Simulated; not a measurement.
# CdBa2, r2SCAN: a self-consistent calculation at fixed positions

Program: an electronic-structure code (development build), plane waves with its own PAW datasets. The cell is a slab in vacuum. It was generated, and needn't be a real material.

## Input

Lengths are in Å, energies in eV and positions fractional. Keys for the starting density, mixing and convergence are left out.

```yaml
crystal:
  lattice:
    - [4.270873, 0.0, 0.0]
    - [2.129542, 7.845425, 0.0]
    - [0.0, 0.0, 19.99027066]
  atoms:
    - { symbol: Cd, position: [0.996132, 0.050864, 0.50292356] }
    - { symbol: Ba, position: [0.304155, 0.37654, 0.57479315] }
    - { symbol: Ba, position: [0.614874, 0.761041, 0.42520685] }
kpoints:
  mp_grid: { grid: [5, 3, 1], shift: [0.0, 0.5, 0.0] }
magnetization:
  spin_polarized: false
scf:
  occupations: { method: fermi_dirac }
  lower_state_search: "off"
hamiltonian:
  pseudopotentials: { kind: paw }
  xc: r2scan
efield:
  axis: 3
  dipole_correction: true
basis:
  ecutwfc: 500
```

## Result

- Free energy: -20195.4624 eV per cell, -6731.8208 eV per atom (its zero depends on the PAW datasets)
- Energy extrapolated to zero smearing: -20195.3579 eV per cell
- Valence electrons: 40
- k-points at the start of the run: 8
- Spin: not polarised

Electrons near each atom are the smooth valence density's integral over a sphere (radii in Å: Cd 1.40, Ba 1.40). The spheres may overlap, only waves up to 11 Å⁻¹ are summed, and the values aren't ionic charges.

| Atom | Electrons |
|---|---|
| Cd 1 | 18.67 |
| Ba 2 | 7.30 |
| Ba 3 | 7.31 |

Long-wave Fourier components of the smooth valence density, as its integral over the cell times exp(-iG·r), in electrons:

| h k l | d, Å | Re | Im |
|---|---|---|---|
| 0 0 1 | 19.990 | -37.1 | 0.36 |
| 0 0 2 | 9.995 | 29.8 | -0.71 |
| 0 1 0 | 7.845 | 12.7 | -3.50 |
| 0 1 1 | 7.303 | -7.14 | 1.35 |
| 0 1 -1 | 7.303 | -19.2 | 6.14 |
| 0 0 3 | 6.663 | -21.0 | 1.01 |
| 0 1 2 | 6.171 | 4.29 | -0.47 |
| 0 1 -2 | 6.171 | 24.3 | -8.25 |
| 0 1 3 | 5.079 | -4.54 | 0.99 |
| 0 1 -3 | 5.079 | -26.6 | 9.11 |
| 0 0 4 | 4.998 | 13.3 | -1.25 |
| 0 1 4 | 4.215 | 7.01 | -2.51 |
| 0 1 -4 | 4.215 | 25.6 | -8.52 |
| 1 0 0 | 4.122 | 10.4 | -1.05 |

This state isn't known to be the ground state.
